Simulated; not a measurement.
# Sn2LaNi2, PBE: a self-consistent calculation at fixed positions

Program: an electronic-structure code (development build), plane waves with its own PAW datasets. The cell is strained, with displaced atoms. It was generated, and needn't be a real material.

## Input

Lengths are in Å, energies in eV and positions fractional. Keys for the starting density, mixing and convergence are left out.

```yaml
crystal:
  lattice:
    - [0.006556, 4.378042, 0.001702]
    - [4.393276, 0.006556, 0.008993]
    - [2.189645, 2.190355, -4.995951]
  atoms:
    - { symbol: Sn, position: [0.337832, 0.301075, 0.270923] }
    - { symbol: Sn, position: [0.607417, 0.575762, 0.771118] }
    - { symbol: La, position: [0.999213, 0.043399, 0.975105] }
    - { symbol: Ni, position: [0.696104, 0.242336, 0.546587] }
    - { symbol: Ni, position: [0.234112, 0.757655, 0.500963] }
kpoints:
  mp_grid: { grid: [5, 5, 4], shift: [0.0, 0.0, 0.5] }
magnetization:
  spin_polarized: false
scf:
  occupations: { method: fermi_dirac }
  lower_state_search: "off"
hamiltonian:
  pseudopotentials: { kind: paw }
  xc: pbe
basis:
  ecutwfc: 420
```

## Result

- Free energy: -29978.5860 eV per cell, -5995.7172 eV per atom (its zero depends on the PAW datasets)
- Energy extrapolated to zero smearing: -29978.5310 eV per cell
- Valence electrons: 75
- k-points at the start of the run: 50
- Spin: not polarised

Electrons near each atom are the smooth valence density's integral over a sphere (radii in Å: Sn 1.40, La 1.40, Ni 1.38). The spheres may overlap, only waves up to 11 Å⁻¹ are summed, and the values aren't ionic charges.

| Atom | Electrons |
|---|---|
| Sn 1 | 12.75 |
| Sn 2 | 12.78 |
| La 3 | 8.30 |
| Ni 4 | 17.83 |
| Ni 5 | 17.86 |

Long-wave Fourier components of the smooth valence density, as its integral over the cell times exp(-iG·r), in electrons:

| h k l | d, Å | Re | Im |
|---|---|---|---|
| 0 0 1 | 5.001 | -24.4 | 5.94 |
| 0 1 0 | 4.028 | -4.88 | -6.61 |
| 0 1 1 | 4.016 | -5.97 | -5.02 |
| 1 0 0 | 4.012 | -10.7 | -3.06 |
| 1 0 1 | 4.010 | -9.92 | 0.31 |
| 1 1 1 | 3.106 | -8.39 | 4.52 |
| 1 -1 0 | 3.096 | -6.61 | -8.50 |
| 0 1 -1 | 2.661 | 7.61 | 3.46 |
| 1 0 -1 | 2.654 | 19.7 | 5.19 |
| 1 0 2 | 2.652 | 16.8 | -0.25 |
| 0 1 2 | 2.651 | 6.68 | 3.10 |
| 1 1 0 | 2.643 | 25.8 | 3.55 |
| 1 -1 1 | 2.635 | 27.9 | 3.18 |
| 1 1 2 | 2.634 | 30.2 | -1.32 |

This state isn't known to be the ground state.
